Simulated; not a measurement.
# Hg2Cl8PdRb2, a composed functional: a self-consistent calculation at fixed positions

Program: an electronic-structure code (development build), plane waves with its own PAW datasets. The cell is strained, with displaced atoms. It was generated, and needn't be a real material.

## Input

Lengths are in Å, energies in eV and positions fractional. Keys for the starting density, mixing and convergence are left out.

```yaml
crystal:
  lattice:
    - [5.66506, 3.3597, 0.066664]
    - [5.653198, -3.339786, 0.004898]
    - [3.26114, -0.07789, -9.174729]
  atoms:
    - { symbol: Hg, position: [0.112618, 0.091999, 0.61566] }
    - { symbol: Hg, position: [0.868723, 0.814465, 0.421046] }
    - { symbol: Cl, position: [0.98613, 0.889679, 0.680108] }
    - { symbol: Cl, position: [0.119286, 0.021363, 0.319303] }
    - { symbol: Cl, position: [0.922232, 0.325379, 0.863481] }
    - { symbol: Cl, position: [0.646334, 0.066163, 0.151189] }
    - { symbol: Cl, position: [0.112983, 0.625503, 0.145619] }
    - { symbol: Cl, position: [0.40807, 0.90007, 0.861438] }
    - { symbol: Pd, position: [0.999713, 0.005338, 0.003643] }
    - { symbol: Rb, position: [0.32749, 0.382966, 0.853231] }
    - { symbol: Rb, position: [0.59634, 0.639182, 0.160322] }
    - { symbol: Cl, position: [0.368969, 0.310462, 0.522241] }
    - { symbol: Cl, position: [0.6506, 0.630763, 0.530062] }
kpoints:
  mp_grid: { grid: [3, 3, 2], shift: [0.0, 0.5, 0.5] }
magnetization:
  spin_polarized: false
scf:
  occupations: { method: fermi_dirac }
  lower_state_search: "off"
hamiltonian:
  pseudopotentials: { kind: paw }
  xc: { exchange: r2scan, correlation: pbesol }
basis:
  ecutwfc: 500
```

## Result

- Free energy: -49949.8696 eV per cell, -3842.2977 eV per atom (its zero depends on the PAW datasets)
- Energy extrapolated to zero smearing: -49949.8696 eV per cell
- Valence electrons: 132
- k-points at the start of the run: 9
- Spin: not polarised

Electrons near each atom are the smooth valence density's integral over a sphere (radii in Å: Hg 1.40, Cl 1.28, Pd 1.40, Rb 1.40). The spheres may overlap, only waves up to 11 Å⁻¹ are summed, and the values aren't ionic charges.

| Atom | Electrons |
|---|---|
| Hg 1 | 19.36 |
| Hg 2 | 18.60 |
| Cl 3 | 7.52 |
| Cl 4 | 6.23 |
| Cl 5 | 6.53 |
| Cl 6 | 6.30 |
| Cl 7 | 6.29 |
| Cl 8 | 6.25 |
| Pd 9 | 17.58 |
| Rb 10 | 7.51 |
| Rb 11 | 7.48 |
| Cl 12 | 6.21 |
| Cl 13 | 6.36 |

Long-wave Fourier components of the smooth valence density, as its integral over the cell times exp(-iG·r), in electrons:

| h k l | d, Å | Re | Im |
|---|---|---|---|
| 0 0 1 | 9.194 | -6.46 | 4.28 |
| 1 0 0 | 5.700 | 35.2 | -3.42 |
| 0 1 0 | 5.652 | 34.6 | 8.32 |
| 1 1 1 | 5.468 | 32.7 | 2.38 |
| 1 1 0 | 5.344 | 12.6 | -2.05 |
| 0 1 1 | 5.282 | 17.2 | -3.41 |
| 1 0 1 | 5.234 | 12.6 | 1.44 |
| 0 0 2 | 4.597 | 19.4 | -5.80 |
| 1 0 -1 | 4.531 | -21.6 | -7.03 |
| 0 1 -1 | 4.453 | -20.9 | -10.5 |
| 1 1 2 | 4.243 | -8.15 | -6.39 |
| 1 1 -1 | 4.074 | -1.80 | -5.07 |
| 0 1 2 | 3.952 | 3.69 | -2.95 |
| 1 0 2 | 3.896 | 5.31 | 5.15 |

This state isn't known to be the ground state.
